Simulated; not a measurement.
# Nb6Pb2, r2SCAN: a self-consistent calculation at fixed positions

Program: an electronic-structure code (development build), plane waves with its own PAW datasets. The cell is a known structure type with other elements put in, then strained and with its atoms displaced. It was generated, and needn't be a real material.

## Input

Lengths are in Å, energies in eV and positions fractional. Keys for the starting density, mixing and convergence are left out.

```yaml
crystal:
  lattice:
    - [5.176073, 0.001887, 0.038566]
    - [0.001887, 5.178933, -0.015752]
    - [0.038566, -0.015752, 5.195128]
  atoms:
    - { symbol: Nb, position: [0.258704, 0.992613, 0.504375] }
    - { symbol: Nb, position: [0.505919, 0.756615, 0.994608] }
    - { symbol: Nb, position: [0.74551, 0.991092, 0.490628] }
    - { symbol: Nb, position: [0.49234, 0.254403, 0.996896] }
    - { symbol: Nb, position: [0.998757, 0.490899, 0.760998] }
    - { symbol: Nb, position: [0.989468, 0.493328, 0.249592] }
    - { symbol: Pb, position: [0.011188, 0.996937, 0.02364] }
    - { symbol: Pb, position: [0.512856, 0.506333, 0.501413] }
kpoints:
  mp_grid: { grid: [4, 4, 4], shift: [0.0, 0.5, 0.5] }
magnetization:
  spin_polarized: false
scf:
  occupations: { method: fermi_dirac }
  lower_state_search: "off"
hamiltonian:
  pseudopotentials: { kind: paw }
  xc: r2scan
basis:
  ecutwfc: 500
```

## Result

- Free energy: -51222.2701 eV per cell, -6402.7838 eV per atom (its zero depends on the PAW datasets)
- Energy extrapolated to zero smearing: -51222.1360 eV per cell
- Valence electrons: 106
- k-points at the start of the run: 32
- Spin: not polarised

Electrons near each atom are the smooth valence density's integral over a sphere (radii in Å: Nb 1.40, Pb 1.40). The spheres may overlap, only waves up to 11 Å⁻¹ are summed, and the values aren't ionic charges.

| Atom | Electrons |
|---|---|
| Nb 1 | 11.60 |
| Nb 2 | 11.62 |
| Nb 3 | 11.63 |
| Nb 4 | 11.60 |
| Nb 5 | 11.58 |
| Nb 6 | 11.63 |
| Pb 7 | 12.61 |
| Pb 8 | 12.60 |

Long-wave Fourier components of the smooth valence density, as its integral over the cell times exp(-iG·r), in electrons:

| h k l | d, Å | Re | Im |
|---|---|---|---|
| 0 0 1 | 5.195 | 0.65 | -1.35 |
| 0 1 0 | 5.179 | 0.14 | 0.69 |
| 1 0 0 | 5.176 | -0.86 | 0.78 |
| 1 0 1 | 3.694 | 3.71 | -3.35 |
| 0 1 -1 | 3.679 | 0.81 | 0.56 |
| 1 1 0 | 3.662 | -0.23 | -3.01 |
| 1 -1 0 | 3.659 | 1.35 | -0.90 |
| 0 1 1 | 3.656 | 0.91 | -2.72 |
| 1 0 -1 | 3.639 | 1.47 | 0.42 |
| 1 -1 1 | 3.013 | 0.29 | -1.39 |
| 1 1 1 | 3.002 | -0.24 | -0.50 |
| 1 1 -1 | 2.985 | -0.91 | 1.58 |
| 1 -1 -1 | 2.971 | 0.51 | 0.69 |
| 0 0 2 | 2.597 | 23.8 | -0.23 |

This state isn't known to be the ground state.
